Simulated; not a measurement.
# Ca2Cd2Sb2, PBE: a self-consistent calculation at fixed positions

Program: an electronic-structure code (development build), plane waves with its own PAW datasets. The cell is a known structure type with other elements put in, at an estimated volume. It was generated, and needn't be a real material.

## Input

Lengths are in Å, energies in eV and positions fractional. Keys for the starting density, mixing and convergence are left out.

```yaml
crystal:
  lattice:
    - [4.937559, 0.0, 0.0]
    - [-2.468779, 4.276053, 0.0]
    - [0.0, 0.0, 8.09102]
  atoms:
    - { symbol: Ca, position: [0.0, 0.0, 0.247] }
    - { symbol: Ca, position: [0.0, 0.0, 0.747] }
    - { symbol: Cd, position: [0.3333, 0.6667, 0.0518] }
    - { symbol: Cd, position: [0.6666, 0.3333, 0.5518] }
    - { symbol: Sb, position: [0.3333, 0.6667, 0.467] }
    - { symbol: Sb, position: [0.6666, 0.3333, 0.967] }
kpoints:
  mp_grid: { grid: [4, 4, 3], shift: [0.0, 0.0, 0.5] }
magnetization:
  spin_polarized: false
scf:
  occupations: { method: gaussian, width: 0.0474 }
  lower_state_search: "off"
hamiltonian:
  pseudopotentials: { kind: paw }
  xc: pbe
basis:
  ecutwfc: 420
```

## Result

- Free energy: -33114.5033 eV per cell, -5519.0839 eV per atom (its zero depends on the PAW datasets)
- Energy extrapolated to zero smearing: -33114.5020 eV per cell
- Valence electrons: 90
- k-points at the start of the run: 17
- Spin: not polarised

Electrons near each atom are the smooth valence density's integral over a sphere (radii in Å: Ca 1.40, Cd 1.40, Sb 1.40). The spheres may overlap, only waves up to 11 Å⁻¹ are summed, and the values aren't ionic charges.

| Atom | Electrons |
|---|---|
| Ca 1 | 8.38 |
| Ca 2 | 8.38 |
| Cd 3 | 18.78 |
| Cd 4 | 18.78 |
| Sb 5 | 13.12 |
| Sb 6 | 13.12 |

Long-wave Fourier components of the smooth valence density, as its integral over the cell times exp(-iG·r), in electrons:

| h k l | d, Å | Re | Im |
|---|---|---|---|
| 0 1 0 | 4.276 | -13.3 | 0.00 |
| 1 0 0 | 4.276 | -13.3 | -0.01 |
| 1 -1 0 | 4.276 | -13.3 | -0.01 |
| 0 0 2 | 4.045 | 31.6 | -10.9 |
| 0 1 1 | 3.781 | 12.3 | 7.34 |
| 0 1 -1 | 3.781 | -12.3 | 7.34 |
| 1 0 1 | 3.781 | -12.3 | -7.35 |
| 1 0 -1 | 3.781 | 12.3 | -7.34 |
| 1 -1 1 | 3.781 | 12.3 | 7.35 |
| 1 -1 -1 | 3.781 | -12.3 | 7.34 |
| 0 1 2 | 2.939 | -29.4 | 4.13 |
| 0 1 -2 | 2.939 | -29.4 | -4.13 |
| 1 0 2 | 2.939 | -29.4 | 4.13 |
| 1 0 -2 | 2.939 | -29.4 | -4.14 |

This state isn't known to be the ground state.
